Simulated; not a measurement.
# Sn2Zn2P4, PBE: a self-consistent calculation at fixed positions

Program: an electronic-structure code (development build), plane waves with its own PAW datasets. The cell is a known structure type with other elements put in, at an estimated volume. It was generated, and needn't be a real material.

## Input

Lengths are in Å, energies in eV and positions fractional. Keys for the starting density, mixing and convergence are left out.

```yaml
crystal:
  lattice:
    - [0.0, 5.691486, 0.0]
    - [5.691486, 0.0, 0.0]
    - [2.845743, 2.845743, -5.608094]
  atoms:
    - { symbol: Sn, position: [0.5, 0.5, 0.0] }
    - { symbol: Sn, position: [0.25, 0.75, 0.5] }
    - { symbol: Zn, position: [0.0, 0.0, 0.0] }
    - { symbol: Zn, position: [0.75, 0.25, 0.5] }
    - { symbol: P, position: [0.375, 0.389, 0.75] }
    - { symbol: P, position: [0.611, 0.125, 0.25] }
    - { symbol: P, position: [0.875, 0.861, 0.75] }
    - { symbol: P, position: [0.139, 0.625, 0.25] }
kpoints:
  mp_grid: { grid: [4, 4, 3], shift: [0.5, 0.5, 0.0] }
magnetization:
  spin_polarized: false
scf:
  occupations: { method: fermi_dirac }
  lower_state_search: "off"
hamiltonian:
  pseudopotentials: { kind: paw }
  xc: pbe
total_charge: 1
basis:
  ecutwfc: 420
```

## Result

- Free energy: -21716.6438 eV per cell, -2714.5805 eV per atom (its zero depends on the PAW datasets)
- Energy extrapolated to zero smearing: -21716.5808 eV per cell
- Valence electrons: 71
- k-points at the start of the run: 16
- Spin: not polarised

Electrons near each atom are the smooth valence density's integral over a sphere (radii in Å: Sn 1.40, Zn 1.40, P 1.39). The spheres may overlap, only waves up to 11 Å⁻¹ are summed, and the values aren't ionic charges.

| Atom | Electrons |
|---|---|
| Sn 1 | 12.49 |
| Sn 2 | 12.49 |
| Zn 3 | 11.13 |
| Zn 4 | 11.13 |
| P 5 | 4.58 |
| P 6 | 4.58 |
| P 7 | 4.58 |
| P 8 | 4.58 |

Long-wave Fourier components of the smooth valence density, as its integral over the cell times exp(-iG·r), in electrons:

| h k l | d, Å | Re | Im |
|---|---|---|---|
| 0 1 0 | 5.075 | -1.22 | 1.22 |
| 1 0 0 | 5.075 | -1.22 | -1.22 |
| 0 1 1 | 5.075 | -1.22 | -1.22 |
| 1 0 1 | 5.075 | -1.22 | 1.22 |
| 1 1 0 | 3.270 | 35.0 | 8.49 |
| 1 1 2 | 3.270 | 35.0 | -8.49 |
| 1 -1 1 | 3.270 | 35.0 | 8.49 |
| 1 -1 -1 | 3.270 | 35.0 | -8.49 |
| 0 1 -1 | 3.125 | 0.47 | 0.47 |
| 1 0 -1 | 3.125 | 0.47 | -0.47 |
| 0 1 2 | 3.125 | 0.47 | -0.47 |
| 1 0 2 | 3.125 | 0.47 | 0.47 |
| 0 2 1 | 2.846 | 25.7 | 0.00 |
| 2 0 1 | 2.846 | 25.7 | 0.00 |

This state isn't known to be the ground state.
